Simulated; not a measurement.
# ZnInNi2, LDA: a self-consistent calculation at fixed positions

Program: an electronic-structure code (development build), plane waves with its own PAW datasets. The cell is a known structure type with other elements put in, at an estimated volume, with no exact symmetry. It was generated, and needn't be a real material.

## Input

Lengths are in Å, energies in eV and positions fractional. Keys for the starting density, mixing and convergence are left out.

```yaml
crystal:
  lattice:
    - [0.153502, 3.046786, 3.050574]
    - [3.141988, 0.076445, 3.127631]
    - [3.203926, 3.185781, 0.014508]
  atoms:
    - { symbol: Zn, position: [0.548865, 0.55482, 0.414214] }
    - { symbol: In, position: [0.029217, 0.976806, 0.00432] }
    - { symbol: Ni, position: [0.269322, 0.219614, 0.26148], spin: 1.41, spin_axis: [0.48541, -0.8063, 0.33803] }
    - { symbol: Ni, position: [0.700317, 0.772848, 0.774985], spin: 1.41, spin_axis: [-0.15342, 0.69382, -0.70361] }
kpoints:
  mp_grid: { grid: [5, 5, 5], shift: [0.5, 0.5, 0.0] }
magnetization:
  noncollinear: true
  spin_orbit: false
scf:
  occupations: { method: cold, width: 0.0306 }
hamiltonian:
  pseudopotentials: { kind: paw }
  xc: lda
basis:
  ecutwfc: 420
```

## Result

The moments were held by a constraint that the input above leaves out: spin_locking {"lock_directions": true}.

- Free energy: -20249.9125 eV per cell, -5062.4781 eV per atom (its zero depends on the PAW datasets)
- Energy extrapolated to zero smearing: -20249.9126 eV per cell
- Valence electrons: 61
- k-points at the start of the run: 63
- Spin: spinor wavefunctions, with every site's spin moment under 0.01 μB

Electrons near each atom are the smooth valence density's integral over a sphere (radii in Å: Zn 1.40, In 1.40, Ni 1.38). The spheres may overlap, only waves up to 11 Å⁻¹ are summed, and the values aren't ionic charges.

| Atom | Electrons |
|---|---|
| Zn 1 | 11.46 |
| In 2 | 11.72 |
| Ni 3 | 17.65 |
| Ni 4 | 17.69 |

Long-wave Fourier components of the smooth valence density, as its integral over the cell times exp(-iG·r), in electrons:

| h k l | d, Å | Re | Im |
|---|---|---|---|
| 1 1 1 | 3.654 | -0.24 | 0.47 |
| 0 0 1 | 3.632 | 2.08 | -5.15 |
| 0 1 0 | 3.536 | 4.80 | 4.47 |
| 1 0 0 | 3.420 | -6.58 | 0.59 |
| 0 1 1 | 3.090 | -10.8 | 5.07 |
| 1 1 0 | 3.080 | -12.9 | -8.84 |
| 1 0 1 | 3.072 | -11.3 | 0.87 |
| 1 1 2 | 2.259 | 34.8 | -0.15 |
| 1 2 1 | 2.216 | 34.0 | -1.97 |
| 0 1 -1 | 2.199 | 31.8 | -1.26 |
| 2 1 1 | 2.152 | 32.7 | -1.85 |
| 1 0 -1 | 2.149 | 30.5 | -1.36 |
| 1 -1 0 | 2.106 | 31.6 | 0.07 |
| 1 2 2 | 1.911 | 2.39 | -0.61 |
